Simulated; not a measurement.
# S4N4C4Ce2, a composed functional +U: a self-consistent calculation at fixed positions

Program: an electronic-structure code (development build), plane waves with its own PAW datasets. The cell is a known structure type with other elements put in, at an estimated volume. It was generated, and needn't be a real material.

## Input

Lengths are in Å, energies in eV and positions fractional. Keys for the starting density, mixing and convergence are left out.

```yaml
crystal:
  lattice:
    - [4.899423, 3.272735, 0.0]
    - [4.899423, -3.272735, 0.0]
    - [0.11478, 0.0, -8.019719]
  atoms:
    - { symbol: S, position: [0.7378, 0.8571, 0.32446] }
    - { symbol: S, position: [0.1429, 0.2622, 0.17554] }
    - { symbol: S, position: [0.2622, 0.1429, 0.67554] }
    - { symbol: S, position: [0.8571, 0.7378, 0.82446] }
    - { symbol: "N", position: [0.7714, 0.3418, 0.5504] }
    - { symbol: "N", position: [0.6582, 0.2286, 0.9496] }
    - { symbol: "N", position: [0.2286, 0.6582, 0.4496] }
    - { symbol: "N", position: [0.3418, 0.7714, 0.0504] }
    - { symbol: C, position: [0.9764, 0.256, 0.6015] }
    - { symbol: C, position: [0.744, 0.0236, 0.8985] }
    - { symbol: C, position: [0.0236, 0.744, 0.3985] }
    - { symbol: C, position: [0.256, 0.9764, 0.1015] }
    - { symbol: Ce, position: [0.59235, 0.40765, 0.25] }
    - { symbol: Ce, position: [0.40765, 0.59235, 0.75] }
kpoints:
  mp_grid: { grid: [4, 4, 3], shift: [0.0, 0.0, 0.0] }
magnetization:
  spin_polarized: false
scf:
  occupations: { method: fermi_dirac }
  lower_state_search: "off"
hamiltonian:
  pseudopotentials: { kind: paw }
  xc: { exchange: { rpbe: 0.63, slater: 0.37 }, correlation: pbesol }
  hubbard:
    projectors: all-electron-ortho-atomic
    sites: [{ species: Ce, l: f, u_eff: 2.28 }]
total_charge: -1
basis:
  ecutwfc: 420
```

## Result

- Free energy: -19063.1248 eV per cell, -1361.6518 eV per atom (its zero depends on the PAW datasets)
- Energy extrapolated to zero smearing: -19062.9329 eV per cell
- Valence electrons: 85
- k-points at the start of the run: 17
- Spin: not polarised

Electrons near each atom are the smooth valence density's integral over a sphere (radii in Å: S 1.32, N 1.02, C 1.06, Ce 1.40). The spheres may overlap, only waves up to 11 Å⁻¹ are summed, and the values aren't ionic charges.

| Atom | Electrons |
|---|---|
| S 1 | 5.63 |
| S 2 | 5.63 |
| S 3 | 5.63 |
| S 4 | 5.63 |
| N 5 | 5.33 |
| N 6 | 5.33 |
| N 7 | 5.33 |
| N 8 | 5.33 |
| C 9 | 4.76 |
| C 10 | 4.76 |
| C 11 | 4.76 |
| C 12 | 4.76 |
| Ce 13 | 9.33 |
| Ce 14 | 9.33 |

Eigenvalues of the Hubbard occupation matrices (for one spin):

- Ce 13 4f: 0.01 0.01 0.01 0.01 0.01 0.02 0.57
- Ce 14 4f: 0.01 0.01 0.01 0.01 0.01 0.02 0.57

Long-wave Fourier components of the smooth valence density, as its integral over the cell times exp(-iG·r), in electrons:

| h k l | d, Å | Re | Im |
|---|---|---|---|
| 0 1 0 | 5.443 | -6.75 | 0.00 |
| 1 0 0 | 5.443 | -6.75 | 0.00 |
| 1 1 0 | 4.899 | 16.1 | 0.00 |
| 0 1 1 | 4.520 | 6.82 | 0.00 |
| 1 0 1 | 4.520 | -6.82 | 0.00 |
| 0 1 -1 | 4.487 | 8.63 | 0.00 |
| 1 0 -1 | 4.487 | -8.63 | 0.00 |
| 0 0 2 | 4.010 | -5.81 | 0.00 |
| 1 -1 0 | 3.273 | -1.71 | 0.00 |
| 0 1 2 | 3.241 | -5.98 | 0.00 |
| 1 0 2 | 3.241 | -5.98 | 0.00 |
| 0 1 -2 | 3.216 | 17.1 | 0.00 |
| 1 0 -2 | 3.216 | 17.1 | 0.00 |
| 1 1 2 | 3.125 | -14.7 | 0.00 |

This state isn't known to be the ground state.
